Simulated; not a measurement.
# CdRb2Se2O6, PBE: a self-consistent calculation at fixed positions

Program: an electronic-structure code (development build), plane waves with its own PAW datasets. The cell matches entry 1560328 of the Crystallography Open Database, at 1.041 times its volume per atom.

## Input

Lengths are in Å, energies in eV and positions fractional. Keys for the starting density, mixing and convergence are left out.

```yaml
crystal:
  lattice:
    - [5.828565, 0.0, 0.0]
    - [-2.914282, 5.047689, 0.0]
    - [-2.914282, 1.682563, 6.645403]
  atoms:
    - { symbol: Cd, position: [0.0, 0.0, 0.0] }
    - { symbol: Rb, position: [0.8038, 0.1962, 0.4113] }
    - { symbol: Rb, position: [0.1962, 0.8038, 0.5887] }
    - { symbol: Se, position: [0.62695, 0.37305, 0.88075] }
    - { symbol: Se, position: [0.37305, 0.62695, 0.11925] }
    - { symbol: O, position: [0.74441, 0.25559, 0.77203] }
    - { symbol: O, position: [0.74441, 0.71679, 0.77203] }
    - { symbol: O, position: [0.28321, 0.25559, 0.77203] }
    - { symbol: O, position: [0.25559, 0.74441, 0.22797] }
    - { symbol: O, position: [0.71679, 0.74441, 0.22797] }
    - { symbol: O, position: [0.25559, 0.28321, 0.22797] }
kpoints:
  mp_grid: { grid: [4, 4, 3], shift: [0.0, 0.0, 0.0] }
magnetization:
  spin_polarized: false
scf:
  occupations: { method: fermi_dirac }
  lower_state_search: "off"
hamiltonian:
  pseudopotentials: { kind: paw }
  xc: pbe
basis:
  ecutwfc: 420
```

## Result

- Free energy: -29131.0475 eV per cell, -2648.2770 eV per atom (its zero depends on the PAW datasets)
- Energy extrapolated to zero smearing: -29131.0475 eV per cell
- Valence electrons: 106
- k-points at the start of the run: 17
- Spin: not polarised

Electrons near each atom are the smooth valence density's integral over a sphere (radii in Å: Cd 1.40, Rb 1.40, Se 1.40, O 0.95). The spheres may overlap, only waves up to 11 Å⁻¹ are summed, and the values aren't ionic charges.

| Atom | Electrons |
|---|---|
| Cd 1 | 18.57 |
| Rb 2 | 7.45 |
| Rb 3 | 7.45 |
| Se 4 | 16.76 |
| Se 5 | 16.76 |
| O 6 | 5.72 |
| O 7 | 5.72 |
| O 8 | 5.72 |
| O 9 | 5.72 |
| O 10 | 5.72 |
| O 11 | 5.72 |

Long-wave Fourier components of the smooth valence density, as its integral over the cell times exp(-iG·r), in electrons:

| h k l | d, Å | Re | Im |
|---|---|---|---|
| 0 0 1 | 6.645 | 31.3 | 0.00 |
| 0 1 0 | 4.893 | -0.52 | 0.00 |
| 1 0 0 | 4.893 | -0.52 | 0.00 |
| 1 -1 -1 | 4.893 | -0.54 | 0.00 |
| 0 1 1 | 4.503 | 16.6 | 0.00 |
| 1 0 -1 | 4.503 | 16.6 | 0.00 |
| 1 -1 0 | 4.503 | 16.6 | 0.00 |
| 0 1 -1 | 3.546 | -16.5 | 0.00 |
| 1 0 1 | 3.546 | -16.5 | 0.00 |
| 1 -1 -2 | 3.546 | -16.5 | 0.00 |
| 0 0 2 | 3.323 | -7.24 | 0.00 |
| 0 1 2 | 3.129 | 41.8 | 0.00 |
| 1 0 -2 | 3.129 | 41.8 | 0.00 |
| 1 -1 1 | 3.129 | 41.8 | 0.00 |

This state isn't known to be the ground state.
